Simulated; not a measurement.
# Gd3Pd3Cd3, PBEsol: a self-consistent calculation at fixed positions

Program: an electronic-structure code (development build), plane waves with its own PAW datasets. The cell is strained, with displaced atoms. It was generated, and needn't be a real material.

## Input

Lengths are in Å, energies in eV and positions fractional. Keys for the starting density, mixing and convergence are left out.

```yaml
crystal:
  lattice:
    - [3.841021, 6.701259, 0.038479]
    - [-3.985266, 6.784538, 0.010042]
    - [0.014694, 0.014475, 4.094739]
  atoms:
    - { symbol: Gd, position: [0.585393, 0.402107, 0.069909] }
    - { symbol: Gd, position: [0.420281, 0.995236, 0.946885] }
    - { symbol: Gd, position: [0.007935, 0.592866, 0.959569] }
    - { symbol: Pd, position: [0.999252, 0.024896, 0.942308] }
    - { symbol: Pd, position: [0.69754, 0.680321, 0.550471] }
    - { symbol: Pd, position: [0.343821, 0.310106, 0.4846] }
    - { symbol: Cd, position: [0.290373, 0.75303, 0.442754] }
    - { symbol: Cd, position: [0.800451, 0.96439, 0.492161] }
    - { symbol: Cd, position: [0.98141, 0.221102, 0.546666] }
kpoints:
  mp_grid: { grid: [3, 3, 5], shift: [0.0, 0.5, 0.0] }
magnetization:
  spin_polarized: false
scf:
  occupations: { method: fermi_dirac }
  lower_state_search: "off"
hamiltonian:
  pseudopotentials: { kind: paw }
  xc: pbesol
basis:
  ecutwfc: 420
```

## Result

- Free energy: -72938.5037 eV per cell, -8104.2782 eV per atom (its zero depends on the PAW datasets)
- Energy extrapolated to zero smearing: -72937.1459 eV per cell
- Valence electrons: 168
- k-points at the start of the run: 23
- Spin: not polarised

Electrons near each atom are the smooth valence density's integral over a sphere (radii in Å: Gd 1.40, Pd 1.40, Cd 1.40). The spheres may overlap, only waves up to 11 Å⁻¹ are summed, and the values aren't ionic charges.

| Atom | Electrons |
|---|---|
| Gd 1 | 15.80 |
| Gd 2 | 15.81 |
| Gd 3 | 15.80 |
| Pd 4 | 17.58 |
| Pd 5 | 17.28 |
| Pd 6 | 17.21 |
| Cd 7 | 18.76 |
| Cd 8 | 18.86 |
| Cd 9 | 19.09 |

Long-wave Fourier components of the smooth valence density, as its integral over the cell times exp(-iG·r), in electrons:

| h k l | d, Å | Re | Im |
|---|---|---|---|
| 0 1 0 | 6.831 | 14.4 | 1.47 |
| 1 1 0 | 6.742 | 9.15 | -1.97 |
| 1 0 0 | 6.706 | 9.58 | 3.48 |
| 0 0 1 | 4.095 | -23.6 | 8.32 |
| 1 2 0 | 3.934 | 12.1 | -9.67 |
| 1 -1 0 | 3.912 | 17.8 | 6.63 |
| 2 1 0 | 3.862 | 9.20 | -5.24 |
| 0 1 -1 | 3.516 | -3.01 | -12.6 |
| 1 1 1 | 3.511 | 9.88 | -11.7 |
| 1 0 1 | 3.510 | -4.54 | 9.64 |
| 0 1 1 | 3.508 | -1.48 | 5.02 |
| 1 1 -1 | 3.489 | -7.28 | 12.7 |
| 1 0 -1 | 3.479 | 5.87 | -16.8 |
| 0 2 0 | 3.416 | -0.37 | -2.35 |

This state isn't known to be the ground state.
